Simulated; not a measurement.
# Au3Y3In3, r2SCAN: a self-consistent calculation at fixed positions

Program: an electronic-structure code (development build), plane waves with its own PAW datasets. The cell is strained, with displaced atoms. It was generated, and needn't be a real material.

## Input

Lengths are in Å, energies in eV and positions fractional. Keys for the starting density, mixing and convergence are left out.

```yaml
crystal:
  lattice:
    - [3.964874, 6.86061, 0.02331]
    - [-3.984144, 6.871735, 0.01317]
    - [0.005151, 0.010699, 4.042536]
  atoms:
    - { symbol: Au, position: [0.340728, 0.327037, 0.993915] }
    - { symbol: Au, position: [0.660822, 0.670283, 0.985245] }
    - { symbol: "Y", position: [0.587885, 0.409799, 0.503528] }
    - { symbol: "Y", position: [0.40193, 0.00878, 0.507142] }
    - { symbol: "Y", position: [0.003451, 0.577008, 0.506584] }
    - { symbol: Au, position: [0.002311, 0.002685, 0.498048] }
    - { symbol: In, position: [0.248118, 0.758362, 0.989697] }
    - { symbol: In, position: [0.75095, 0.003254, 0.004394] }
    - { symbol: In, position: [0.000437, 0.249546, 0.99821] }
kpoints:
  mp_grid: { grid: [3, 3, 5], shift: [0.5, 0.5, 0.0] }
magnetization:
  spin_polarized: false
scf:
  occupations: { method: fermi_dirac }
  lower_state_search: "off"
hamiltonian:
  pseudopotentials: { kind: paw }
  xc: r2scan
basis:
  ecutwfc: 500
```

## Result

- Free energy: -67912.7000 eV per cell, -7545.8556 eV per atom (its zero depends on the PAW datasets)
- Energy extrapolated to zero smearing: -67912.6595 eV per cell
- Valence electrons: 129
- k-points at the start of the run: 23
- Spin: not polarised

Electrons near each atom are the smooth valence density's integral over a sphere (radii in Å: Au 1.40, Y 1.40, In 1.40). The spheres may overlap, only waves up to 11 Å⁻¹ are summed, and the values aren't ionic charges.

| Atom | Electrons |
|---|---|
| Au 1 | 17.91 |
| Au 2 | 17.87 |
| Y 3 | 8.71 |
| Y 4 | 8.72 |
| Y 5 | 8.70 |
| Au 6 | 17.98 |
| In 7 | 11.48 |
| In 8 | 11.47 |
| In 9 | 11.50 |

Long-wave Fourier components of the smooth valence density, as its integral over the cell times exp(-iG·r), in electrons:

| h k l | d, Å | Re | Im |
|---|---|---|---|
| 0 1 0 | 6.888 | 6.33 | -1.84 |
| 1 0 0 | 6.871 | 4.30 | -0.88 |
| 1 1 0 | 6.866 | 5.44 | -1.39 |
| 0 0 1 | 4.043 | 21.9 | 2.95 |
| 1 -1 0 | 3.974 | 25.2 | 4.30 |
| 1 2 0 | 3.971 | 27.1 | 5.49 |
| 2 1 0 | 3.962 | 24.2 | -5.83 |
| 1 1 1 | 3.492 | -12.1 | -0.52 |
| 1 0 1 | 3.492 | -14.4 | -0.41 |
| 0 1 1 | 3.487 | -13.4 | -0.61 |
| 0 1 -1 | 3.486 | -11.2 | 1.92 |
| 1 0 -1 | 3.477 | -14.9 | 1.75 |
| 1 1 -1 | 3.475 | -14.0 | 1.05 |
| 0 2 0 | 3.444 | 1.94 | -0.34 |

This state isn't known to be the ground state.
